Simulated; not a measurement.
# FCd, BLYP: a self-consistent calculation at fixed positions

Program: an electronic-structure code (development build), plane waves with its own PAW datasets. The cell is a known structure type with other elements put in, at an estimated volume. It was generated, and needn't be a real material.

## Input

Lengths are in Å, energies in eV and positions fractional. Keys for the starting density, mixing and convergence are left out.

```yaml
crystal:
  lattice:
    - [3.21906, 0.0, 0.0]
    - [0.0, 3.21906, 0.0]
    - [0.0, 0.0, 3.21906]
  atoms:
    - { symbol: F, position: [0.5, 0.5, 0.5] }
    - { symbol: Cd, position: [0.0, 0.0, 0.0] }
kpoints:
  mp_grid: { grid: [6, 6, 6], shift: [0.5, 0.5, 0.5] }
magnetization:
  spin_polarized: false
scf:
  occupations: { method: fermi_dirac }
  lower_state_search: "off"
hamiltonian:
  pseudopotentials: { kind: paw }
  xc: blyp
basis:
  ecutwfc: 420
```

## Result

- Free energy: -9080.5447 eV per cell, -4540.2723 eV per atom (its zero depends on the PAW datasets)
- Energy extrapolated to zero smearing: -9080.5240 eV per cell
- Valence electrons: 27
- k-points at the start of the run: 10
- Spin: not polarised

Electrons near each atom are the smooth valence density's integral over a sphere (radii in Å: F 0.96, Cd 1.40). The spheres may overlap, only waves up to 11 Å⁻¹ are summed, and the values aren't ionic charges.

| Atom | Electrons |
|---|---|
| F 1 | 6.62 |
| Cd 2 | 18.47 |

Long-wave Fourier components of the smooth valence density, as its integral over the cell times exp(-iG·r), in electrons:

| h k l | d, Å | Re | Im |
|---|---|---|---|
| 0 0 1 | 3.219 | 8.32 | 0.00 |
| 0 1 0 | 3.219 | 8.32 | 0.00 |
| 1 0 0 | 3.219 | 8.32 | 0.00 |
| 0 1 1 | 2.276 | 15.3 | 0.00 |
| 0 1 -1 | 2.276 | 15.3 | 0.00 |
| 1 0 1 | 2.276 | 15.3 | 0.00 |
| 1 0 -1 | 2.276 | 15.3 | 0.00 |
| 1 1 0 | 2.276 | 15.3 | 0.00 |
| 1 -1 0 | 2.276 | 15.3 | 0.00 |
| 1 1 1 | 1.859 | 4.84 | 0.00 |
| 1 1 -1 | 1.859 | 4.84 | 0.00 |
| 1 -1 1 | 1.859 | 4.84 | 0.00 |
| 1 -1 -1 | 1.859 | 4.84 | 0.00 |
| 0 0 2 | 1.609 | 9.69 | 0.00 |

This state isn't known to be the ground state.
